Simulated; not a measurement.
# SLi3Mg2Tl, a composed functional: a self-consistent calculation at fixed positions

Program: an electronic-structure code (development build), plane waves with its own PAW datasets. The cell is a stack of two films. It was generated, and needn't be a real material.

## Input

Lengths are in Å, energies in eV and positions fractional. Keys for the starting density, mixing and convergence are left out.

```yaml
crystal:
  lattice:
    - [4.573328, -0.038349, 0.01472]
    - [2.319875, -3.955104, 0.048347]
    - [0.027523, -0.088494, 8.280017]
  atoms:
    - { symbol: S, position: [0.046302, 0.796841, 0.16691] }
    - { symbol: Li, position: [0.253984, 0.254476, 0.245559] }
    - { symbol: Li, position: [0.634951, 0.554591, 0.079328] }
    - { symbol: Mg, position: [0.420871, 0.594364, 0.755275] }
    - { symbol: Mg, position: [0.587629, 0.934698, 0.472322] }
    - { symbol: Tl, position: [0.072244, 0.215115, 0.57695] }
    - { symbol: Li, position: [0.781082, 0.911225, 0.886778] }
kpoints:
  mp_grid: { grid: [5, 5, 2], shift: [0.5, 0.5, 0.5] }
magnetization:
  spin_polarized: false
scf:
  occupations: { method: fermi_dirac }
  lower_state_search: "off"
hamiltonian:
  pseudopotentials: { kind: paw }
  xc: { exchange: { rpw86: 0.89, pbe: 0.11 }, correlation: lda }
basis:
  ecutwfc: 420
```

## Result

- Free energy: -17061.3563 eV per cell, -2437.3366 eV per atom (its zero depends on the PAW datasets)
- Energy extrapolated to zero smearing: -17061.3134 eV per cell
- Valence electrons: 48
- k-points at the start of the run: 25
- Spin: not polarised

Electrons near each atom are the smooth valence density's integral over a sphere (radii in Å: S 1.32, Li 1.40, Mg 1.40, Tl 1.40). The spheres may overlap, only waves up to 11 Å⁻¹ are summed, and the values aren't ionic charges.

| Atom | Electrons |
|---|---|
| S 1 | 5.34 |
| Li 2 | 2.82 |
| Li 3 | 2.60 |
| Mg 4 | 8.96 |
| Mg 5 | 9.30 |
| Tl 6 | 11.57 |
| Li 7 | 2.59 |

Long-wave Fourier components of the smooth valence density, as its integral over the cell times exp(-iG·r), in electrons:

| h k l | d, Å | Re | Im |
|---|---|---|---|
| 0 0 1 | 8.278 | -12.2 | 6.36 |
| 0 0 2 | 4.139 | 2.02 | -7.49 |
| 1 1 0 | 3.983 | -1.91 | -4.94 |
| 0 1 0 | 3.935 | 3.43 | 2.41 |
| 1 0 0 | 3.925 | -3.05 | -3.18 |
| 1 1 1 | 3.612 | 15.9 | 14.9 |
| 0 1 1 | 3.583 | -8.07 | 1.85 |
| 1 1 -1 | 3.567 | 5.24 | -0.27 |
| 1 0 -1 | 3.554 | -1.94 | 5.65 |
| 1 0 1 | 3.540 | 2.95 | -2.74 |
| 0 1 -1 | 3.525 | -9.02 | 12.7 |
| 1 1 2 | 2.893 | -19.6 | -6.90 |
| 0 1 2 | 2.882 | 6.75 | -1.01 |
| 1 0 -2 | 2.856 | 6.73 | 16.2 |

This state isn't known to be the ground state.
